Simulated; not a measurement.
# Mn2Au, PBE: a self-consistent calculation at fixed positions

Program: an electronic-structure code (development build), plane waves with its own PAW datasets. The cell is disordered. It was generated, and needn't be a real material.

## Input

Lengths are in Å, energies in eV and positions fractional. Keys for the starting density, mixing and convergence are left out.

```yaml
crystal:
  lattice:
    - [3.651397, 0.441309, 0.392339]
    - [0.398658, 3.795356, 0.311097]
    - [0.540679, -0.028307, 3.513788]
  atoms:
    - { symbol: Mn, position: [0.389006, 0.303407, 0.736937] }
    - { symbol: Mn, position: [0.724212, 0.69893, 0.999531] }
    - { symbol: Au, position: [0.057006, 0.990121, 0.378526] }
kpoints:
  mp_grid: { grid: [5, 5, 5], shift: [0.0, 0.5, 0.5] }
magnetization:
  spin_polarized: false
scf:
  occupations: { method: fermi_dirac }
  lower_state_search: "off"
hamiltonian:
  pseudopotentials: { kind: paw }
  xc: pbe
basis:
  ecutwfc: 420
```

## Result

- Free energy: -20943.7579 eV per cell, -6981.2526 eV per atom (its zero depends on the PAW datasets)
- Energy extrapolated to zero smearing: -20943.6508 eV per cell
- Valence electrons: 49
- k-points at the start of the run: 63
- Spin: not polarised

Electrons near each atom are the smooth valence density's integral over a sphere (radii in Å: Mn 1.40, Au 1.40). The spheres may overlap, only waves up to 11 Å⁻¹ are summed, and the values aren't ionic charges.

| Atom | Electrons |
|---|---|
| Mn 1 | 14.48 |
| Mn 2 | 14.51 |
| Au 3 | 18.08 |

Long-wave Fourier components of the smooth valence density, as its integral over the cell times exp(-iG·r), in electrons:

| h k l | d, Å | Re | Im |
|---|---|---|---|
| 0 1 0 | 3.725 | 6.18 | 0.91 |
| 1 0 0 | 3.494 | 1.83 | -0.71 |
| 0 0 1 | 3.437 | 0.92 | 2.25 |
| 1 1 0 | 2.876 | -1.77 | 1.48 |
| 1 0 1 | 2.812 | -4.81 | -1.62 |
| 0 1 1 | 2.567 | -0.73 | -0.85 |
| 1 1 1 | 2.496 | -24.9 | -12.5 |
| 0 1 -1 | 2.487 | -18.4 | 18.5 |
| 1 -1 0 | 2.312 | 23.7 | -9.26 |
| 1 0 -1 | 2.199 | -9.56 | 22.1 |
| 1 -1 1 | 2.056 | 4.06 | 3.24 |
| 1 1 -1 | 1.997 | -2.89 | 4.76 |
| 0 2 0 | 1.862 | -4.82 | 0.93 |
| 1 2 0 | 1.813 | 17.2 | -5.84 |

This state isn't known to be the ground state.
